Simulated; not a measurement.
# Ir9Ce3, a composed functional: a self-consistent calculation at fixed positions

Program: an electronic-structure code (development build), plane waves with its own PAW datasets. The cell matches entry 1533608 of the Crystallography Open Database, at 1.010 times its volume per atom.

## Input

Lengths are in Å, energies in eV and positions fractional. Keys for the starting density, mixing and convergence are left out.

```yaml
crystal:
  lattice:
    - [2.6540935, 1.53234013, 8.7700481]
    - [-2.6540935, 1.53234013, 8.7700481]
    - [0.0, -3.06468026, 8.7700481]
  atoms:
    - { symbol: Ir, position: [0.58319, 0.08136, 0.58319] }
    - { symbol: Ir, position: [0.58319, 0.58319, 0.08136] }
    - { symbol: Ir, position: [0.08136, 0.58319, 0.58319] }
    - { symbol: Ir, position: [0.41681, 0.91864, 0.41681] }
    - { symbol: Ir, position: [0.91864, 0.41681, 0.41681] }
    - { symbol: Ir, position: [0.41681, 0.41681, 0.91864] }
    - { symbol: Ir, position: [0.33332, 0.33332, 0.33332] }
    - { symbol: Ir, position: [0.66668, 0.66668, 0.66668] }
    - { symbol: Ce, position: [0.13933, 0.13933, 0.13933] }
    - { symbol: Ce, position: [0.86067, 0.86067, 0.86067] }
    - { symbol: Ce, position: [0.0, 0.0, 0.0] }
    - { symbol: Ir, position: [0.5, 0.5, 0.5] }
kpoints:
  mp_grid: { grid: [4, 4, 4], shift: [0.0, 0.0, 0.0] }
magnetization:
  spin_polarized: false
scf:
  occupations: { method: fermi_dirac }
  lower_state_search: "off"
hamiltonian:
  pseudopotentials: { kind: paw }
  xc:
    exchange: { pbe: { weight: 1.0, kappa: 0.774, mu: 0.2514 } }
    correlation: pbesol
basis:
  ecutwfc: 420
```

## Result

- Free energy: -127838.9443 eV per cell, -10653.2454 eV per atom (its zero depends on the PAW datasets)
- Energy extrapolated to zero smearing: -127838.7026 eV per cell
- Valence electrons: 189
- k-points at the start of the run: 13
- Spin: not polarised

Electrons near each atom are the smooth valence density's integral over a sphere (radii in Å: Ir 1.40, Ce 1.40). The spheres may overlap, only waves up to 11 Å⁻¹ are summed, and the values aren't ionic charges.

| Atom | Electrons |
|---|---|
| Ir 1 | 16.20 |
| Ir 2 | 16.20 |
| Ir 3 | 16.20 |
| Ir 4 | 16.20 |
| Ir 5 | 16.20 |
| Ir 6 | 16.20 |
| Ir 7 | 16.14 |
| Ir 8 | 16.14 |
| Ce 9 | 9.47 |
| Ce 10 | 9.47 |
| Ce 11 | 9.38 |
| Ir 12 | 16.14 |

Long-wave Fourier components of the smooth valence density, as its integral over the cell times exp(-iG·r), in electrons:

| h k l | d, Å | Re | Im |
|---|---|---|---|
| 1 1 1 | 8.770 | 9.40 | 0.00 |
| 0 0 1 | 4.528 | -32.1 | 0.00 |
| 0 1 0 | 4.528 | -32.1 | 0.00 |
| 1 0 0 | 4.528 | -32.1 | 0.00 |
| 2 2 2 | 4.385 | -24.0 | 0.00 |
| 1 1 0 | 4.340 | -8.86 | 0.00 |
| 0 1 1 | 4.340 | -8.86 | 0.00 |
| 1 0 1 | 4.340 | -8.86 | 0.00 |
| 1 1 2 | 3.768 | 6.41 | 0.00 |
| 1 2 1 | 3.768 | 6.41 | 0.00 |
| 2 1 1 | 3.768 | 6.41 | 0.00 |
| 1 2 2 | 3.462 | -1.62 | 0.00 |
| 2 2 1 | 3.462 | -1.62 | 0.00 |
| 2 1 2 | 3.462 | -1.62 | 0.00 |

This state isn't known to be the ground state.
